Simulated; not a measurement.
# SrCoHGa, PBEsol +U with spin-orbit coupling: a self-consistent calculation at fixed positions

Program: an electronic-structure code (development build), plane waves with its own PAW datasets. The cell is a known structure type with other elements put in, at an estimated volume. It was generated, and needn't be a real material.

## Input

Lengths are in Å, energies in eV and positions fractional. Keys for the starting density, mixing and convergence are left out.

```yaml
crystal:
  lattice:
    - [4.172468, 0.0, 0.0]
    - [-2.086234, 3.613467, 0.0]
    - [0.0, 0.0, 4.831719]
  atoms:
    - { symbol: Sr, position: [0.0, 0.0, 0.0] }
    - { symbol: Co, position: [0.3333, 0.6667, 0.4521], spin: 3, spin_axis: [0.0, 0.0, 1.0] }
    - { symbol: H, position: [0.6667, 0.3333, 0.9366] }
    - { symbol: Ga, position: [0.6667, 0.3333, 0.6006] }
kpoints:
  mp_grid: { grid: [5, 5, 4], shift: [0.0, 0.0, 0.0] }
magnetization:
  noncollinear: true
  spin_orbit: true
scf:
  occupations: { method: cold, width: 0.1644 }
hamiltonian:
  pseudopotentials: { kind: paw_fr }
  xc: pbesol
  hubbard:
    projectors: all-electron-ortho-atomic
    sites: [{ species: Co, l: d, u_eff: 1.73 }]
basis:
  ecutwfc: 420
```

## Result

- Free energy: -12343.3506 eV per cell, -3085.8377 eV per atom (its zero depends on the PAW datasets)
- Energy extrapolated to zero smearing: -12343.3502 eV per cell
- Valence electrons: 41
- k-points at the start of the run: 55
- Spin: spinor wavefunctions
- Total spin moment of the cell: about (0.0, 0.0, 1.7) μB

Electrons near each atom are the smooth valence density's integral over a sphere (radii in Å: Sr 1.40, Co 1.39, H 0.66, Ga 1.40). The spheres may overlap, only waves up to 11 Å⁻¹ are summed, and the values aren't ionic charges. The spin moments are the program's own, under a smooth weight round each atom that overlaps its neighbours', so an atom can show some of a neighbour's spin and they needn't add up to the total.

| Atom | Electrons | Spin moment (x, y, z), μB |
|---|---|---|
| Sr 1 | 8.11 | -0.01, 0.01, 0.01 |
| Co 2 | 16.38 | 0.08, -0.05, 1.54 |
| H 3 | 0.70 | -0.01, 0.01, 0.01 |
| Ga 4 | 12.32 | 0.00, 0.00, -0.02 |

Eigenvalues of the Hubbard occupation matrices (spin and orbital together):

- Co 2 3d: 0.08 0.37 0.83 0.92 0.93 0.93 0.94 0.96 0.96 0.98

Long-wave Fourier components of the smooth valence density, as its integral over the cell times exp(-iG·r), in electrons:

| h k l | d, Å | Re | Im |
|---|---|---|---|
| 0 0 1 | 4.832 | -15.5 | 2.46 |
| 1 0 0 | 3.614 | -6.55 | -2.51 |
| 0 1 0 | 3.614 | -6.55 | 2.51 |
| 1 -1 0 | 3.614 | -6.57 | 2.50 |
| 0 1 1 | 2.894 | 21.4 | -5.50 |
| 0 1 -1 | 2.894 | 5.65 | -3.63 |
| 1 0 1 | 2.894 | 5.65 | 3.63 |
| 1 0 -1 | 2.894 | 21.4 | 5.50 |
| 1 -1 1 | 2.894 | 21.5 | -5.49 |
| 1 -1 -1 | 2.894 | 5.68 | -3.61 |
| 0 0 2 | 2.416 | 15.4 | -0.84 |
| 1 1 0 | 2.086 | 20.1 | 0.00 |
| 1 -2 0 | 2.086 | 20.1 | -0.01 |
| 2 -1 0 | 2.086 | 20.1 | -0.01 |

This state isn't known to be the ground state.
